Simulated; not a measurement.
# Ba3VO8, PBE: a self-consistent calculation at fixed positions

Program: an electronic-structure code (development build), plane waves with its own PAW datasets. The cell is a crystal's, with a point defect. It was generated, and needn't be a real material.

## Input

Lengths are in Å, energies in eV and positions fractional. Keys for the starting density, mixing and convergence are left out.

```yaml
crystal:
  lattice:
    - [2.991494, 5.158862, -0.024835]
    - [-2.975857, 5.149834, -0.019219]
    - [-0.012105, -3.467448, 7.306719]
  atoms:
    - { symbol: Ba, position: [0.006066, 0.996078, 0.997398] }
    - { symbol: Ba, position: [0.188649, 0.227716, 0.606457] }
    - { symbol: Ba, position: [0.799023, 0.783989, 0.387679] }
    - { symbol: V, position: [0.407857, 0.403797, 0.2222] }
    - { symbol: O, position: [0.342839, 0.315142, 0.994873] }
    - { symbol: O, position: [0.665603, 0.678348, 0.018509] }
    - { symbol: O, position: [0.718526, 0.247075, 0.69042] }
    - { symbol: O, position: [0.747767, 0.712434, 0.682398] }
    - { symbol: O, position: [0.231341, 0.728533, 0.689959] }
    - { symbol: O, position: [0.283449, 0.77036, 0.32546] }
    - { symbol: O, position: [0.765644, 0.273229, 0.312854] }
    - { symbol: O, position: [0.26155, 0.272187, 0.30878] }
kpoints:
  mp_grid: { grid: [4, 4, 3], shift: [0.0, 0.5, 0.5] }
magnetization:
  spin_polarized: false
scf:
  occupations: { method: fermi_dirac }
  lower_state_search: "off"
hamiltonian:
  pseudopotentials: { kind: paw }
  xc: pbe
basis:
  ecutwfc: 420
```

## Result

- Free energy: -25299.8436 eV per cell, -2108.3203 eV per atom (its zero depends on the PAW datasets)
- Energy extrapolated to zero smearing: -25299.5689 eV per cell
- Valence electrons: 91
- k-points at the start of the run: 24
- Spin: not polarised

Electrons near each atom are the smooth valence density's integral over a sphere (radii in Å: Ba 1.40, V 1.40, O 0.95). The spheres may overlap, only waves up to 11 Å⁻¹ are summed, and the values aren't ionic charges.

| Atom | Electrons |
|---|---|
| Ba 1 | 7.30 |
| Ba 2 | 7.34 |
| Ba 3 | 7.35 |
| V 4 | 13.92 |
| O 5 | 5.67 |
| O 6 | 5.24 |
| O 7 | 5.26 |
| O 8 | 5.29 |
| O 9 | 5.28 |
| O 10 | 5.57 |
| O 11 | 5.61 |
| O 12 | 5.60 |

Long-wave Fourier components of the smooth valence density, as its integral over the cell times exp(-iG·r), in electrons:

| h k l | d, Å | Re | Im |
|---|---|---|---|
| 0 0 1 | 7.292 | -4.45 | -12.0 |
| 1 1 -1 | 5.026 | -4.69 | 5.27 |
| 1 0 0 | 5.026 | -5.43 | -5.77 |
| 0 1 0 | 5.017 | -7.42 | -6.24 |
| 1 0 -1 | 4.686 | 3.62 | -10.4 |
| 0 1 -1 | 4.670 | 6.93 | -8.82 |
| 1 1 0 | 4.647 | 3.85 | 8.61 |
| 1 1 -2 | 3.767 | -11.2 | -8.39 |
| 0 1 1 | 3.747 | -8.79 | 5.35 |
| 1 0 1 | 3.746 | -11.4 | 7.67 |
| 0 0 2 | 3.646 | -13.0 | -3.12 |
| 1 0 -2 | 3.350 | 8.34 | 1.59 |
| 0 1 -2 | 3.341 | 11.2 | 1.34 |
| 1 1 1 | 3.321 | 8.69 | -0.49 |

This state isn't known to be the ground state.
